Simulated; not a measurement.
# Sb2Pt2, r2SCAN: a self-consistent calculation at fixed positions

Program: an electronic-structure code (development build), plane waves with its own PAW datasets. The cell is a crystal's, with a point defect. It was generated, and needn't be a real material.

## Input

Lengths are in Å, energies in eV and positions fractional. Keys for the starting density, mixing and convergence are left out.

```yaml
crystal:
  lattice:
    - [2.144812, 3.626676, 0.031728]
    - [-1.963712, 3.522118, 0.029811]
    - [0.002546, 0.047171, 5.460097]
  atoms:
    - { symbol: Sb, position: [0.005932, 0.99771, 0.976468] }
    - { symbol: Pt, position: [0.069106, 0.954957, 0.513617] }
    - { symbol: Sb, position: [0.246004, 0.377021, 0.260011] }
    - { symbol: Pt, position: [0.617966, 0.690397, 0.759239] }
kpoints:
  mp_grid: { grid: [5, 5, 4], shift: [0.0, 0.0, 0.5] }
magnetization:
  spin_polarized: false
scf:
  occupations: { method: fermi_dirac }
  lower_state_search: "off"
hamiltonian:
  pseudopotentials: { kind: paw }
  xc: r2scan
basis:
  ecutwfc: 500
```

## Result

- Free energy: -38070.1567 eV per cell, -9517.5392 eV per atom (its zero depends on the PAW datasets)
- Energy extrapolated to zero smearing: -38070.1164 eV per cell
- Valence electrons: 66
- k-points at the start of the run: 50
- Spin: not polarised

Electrons near each atom are the smooth valence density's integral over a sphere (radii in Å: Sb 1.40, Pt 1.40). The spheres may overlap, only waves up to 11 Å⁻¹ are summed, and the values aren't ionic charges.

| Atom | Electrons |
|---|---|
| Sb 1 | 13.47 |
| Pt 2 | 17.40 |
| Sb 3 | 13.37 |
| Pt 4 | 17.22 |

Long-wave Fourier components of the smooth valence density, as its integral over the cell times exp(-iG·r), in electrons:

| h k l | d, Å | Re | Im |
|---|---|---|---|
| 0 0 1 | 5.460 | -2.88 | 6.08 |
| 1 0 0 | 3.639 | 12.5 | -7.37 |
| 1 1 0 | 3.571 | 10.7 | -6.77 |
| 0 1 0 | 3.483 | 10.1 | 8.13 |
| 1 0 1 | 3.041 | -17.6 | -0.90 |
| 1 0 -1 | 3.016 | 14.2 | 11.4 |
| 1 1 1 | 3.012 | 14.7 | 5.10 |
| 1 1 -1 | 2.965 | -18.1 | -4.13 |
| 0 1 1 | 2.947 | -17.8 | 2.54 |
| 0 1 -1 | 2.926 | 14.7 | -6.32 |
| 0 0 2 | 2.730 | -0.30 | 2.92 |
| 1 0 2 | 2.193 | 17.9 | -1.75 |
| 1 1 2 | 2.187 | 20.9 | 0.84 |
| 1 0 -2 | 2.174 | 18.2 | -1.89 |

This state isn't known to be the ground state.
